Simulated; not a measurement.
# Cd2F6, PBE: a self-consistent calculation at fixed positions

Program: an electronic-structure code (development build), plane waves with its own PAW datasets. The cell is a known structure type with other elements put in, then strained and with its atoms displaced. It was generated, and needn't be a real material.

## Input

Lengths are in Å, energies in eV and positions fractional. Keys for the starting density, mixing and convergence are left out.

```yaml
crystal:
  lattice:
    - [5.36784, 0.092291, 0.003999]
    - [-2.603994, 4.616139, 0.074107]
    - [-2.653648, 1.587722, 4.887254]
  atoms:
    - { symbol: Cd, position: [0.983697, 0.964421, 0.98919] }
    - { symbol: Cd, position: [0.517833, 0.524833, 0.496459] }
    - { symbol: F, position: [0.927214, 0.778063, 0.747293] }
    - { symbol: F, position: [0.260957, 0.383613, 0.75483] }
    - { symbol: F, position: [0.603237, 0.106209, 0.751948] }
    - { symbol: F, position: [0.118229, 0.278229, 0.217326] }
    - { symbol: F, position: [0.75544, 0.631765, 0.235595] }
    - { symbol: F, position: [0.37323, 0.896674, 0.241311] }
kpoints:
  mp_grid: { grid: [4, 4, 4], shift: [0.5, 0.5, 0.0] }
magnetization:
  spin_polarized: false
scf:
  occupations: { method: fermi_dirac }
  lower_state_search: "off"
hamiltonian:
  pseudopotentials: { kind: paw }
  xc: pbe
basis:
  ecutwfc: 420
```

## Result

- Free energy: -21353.8830 eV per cell, -2669.2354 eV per atom (its zero depends on the PAW datasets)
- Energy extrapolated to zero smearing: -21353.7795 eV per cell
- Valence electrons: 82
- k-points at the start of the run: 32
- Spin: not polarised

Electrons near each atom are the smooth valence density's integral over a sphere (radii in Å: Cd 1.40, F 0.96). The spheres may overlap, only waves up to 11 Å⁻¹ are summed, and the values aren't ionic charges.

| Atom | Electrons |
|---|---|
| Cd 1 | 19.13 |
| Cd 2 | 18.74 |
| F 3 | 6.68 |
| F 4 | 6.61 |
| F 5 | 6.62 |
| F 6 | 6.56 |
| F 7 | 6.69 |
| F 8 | 6.67 |

Long-wave Fourier components of the smooth valence density, as its integral over the cell times exp(-iG·r), in electrons:

| h k l | d, Å | Re | Im |
|---|---|---|---|
| 0 0 1 | 4.862 | 2.36 | 0.92 |
| 1 0 0 | 4.513 | 0.64 | 1.26 |
| 0 1 0 | 4.396 | 0.79 | 6.35 |
| 1 -1 -1 | 4.391 | -0.26 | -2.88 |
| 0 1 1 | 3.985 | 33.7 | 3.12 |
| 1 0 -1 | 3.932 | 33.6 | -2.08 |
| 1 -1 0 | 3.853 | 33.7 | -1.97 |
| 1 0 1 | 2.910 | 24.1 | 0.32 |
| 1 -1 -2 | 2.875 | 22.1 | -0.99 |
| 0 1 -1 | 2.827 | 21.3 | -2.46 |
| 1 1 0 | 2.729 | 9.44 | 3.12 |
| 2 -1 -1 | 2.683 | 8.09 | -1.96 |
| 1 -2 -1 | 2.649 | 10.4 | -3.81 |
| 0 1 2 | 2.510 | -2.12 | 5.16 |

This state isn't known to be the ground state.
